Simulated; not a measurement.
# Pt, PBE: a self-consistent calculation at fixed positions

Program: an electronic-structure code (development build), plane waves with its own PAW datasets. The cell is a known structure type with other elements put in, then strained and with its atoms displaced. It was generated, and needn't be a real material.

## Input

Lengths are in Å, energies in eV and positions fractional. Keys for the starting density, mixing and convergence are left out.

```yaml
crystal:
  lattice:
    - [0.019641, 2.029541, 2.013769]
    - [2.085975, -0.010095, 2.043506]
    - [2.045883, 2.019185, 0.029997]
  atoms:
    - { symbol: Pt, position: [0.075926, 0.999567, 0.930758] }
kpoints:
  mp_grid: { grid: [8, 7, 8], shift: [0.0, 0.0, 0.0] }
magnetization:
  spin_polarized: false
scf:
  occupations: { method: fermi_dirac, width: 0.1312 }
  lower_state_search: "off"
hamiltonian:
  pseudopotentials: { kind: paw }
  xc: pbe
basis:
  ecutwfc: 420
```

## Result

- Free energy: -12522.9893 eV per cell, -12522.9893 eV per atom (its zero depends on the PAW datasets)
- Energy extrapolated to zero smearing: -12522.9367 eV per cell
- Valence electrons: 18
- k-points at the start of the run: 226
- Spin: not polarised

Electrons near each atom are the smooth valence density's integral over a sphere (radii in Å: Pt 1.40). The spheres may overlap, only waves up to 11 Å⁻¹ are summed, and the values aren't ionic charges.

| Atom | Electrons |
|---|---|
| Pt 1 | 16.84 |

Long-wave Fourier components of the smooth valence density, as its integral over the cell times exp(-iG·r), in electrons:

| h k l | d, Å | Re | Im |
|---|---|---|---|
| 0 1 0 | 2.378 | 8.30 | 0.02 |
| 1 1 1 | 2.362 | 8.21 | -0.32 |
| 1 0 0 | 2.332 | 7.17 | -3.71 |
| 0 0 1 | 2.316 | 7.26 | 3.37 |
| 0 1 1 | 2.055 | 6.05 | 2.83 |
| 1 0 1 | 2.029 | 6.53 | -0.27 |
| 1 1 0 | 2.013 | 5.74 | -2.95 |
| 1 2 1 | 1.460 | 3.10 | -0.11 |
| 1 -1 0 | 1.451 | 2.70 | -1.41 |
| 1 1 2 | 1.437 | 2.73 | 1.14 |
| 2 1 1 | 1.429 | 2.52 | -1.43 |
| 0 1 -1 | 1.429 | 2.64 | -1.22 |
| 1 0 -1 | 1.417 | 1.73 | -2.24 |
| 0 2 1 | 1.249 | 1.61 | 0.76 |

This state isn't known to be the ground state.
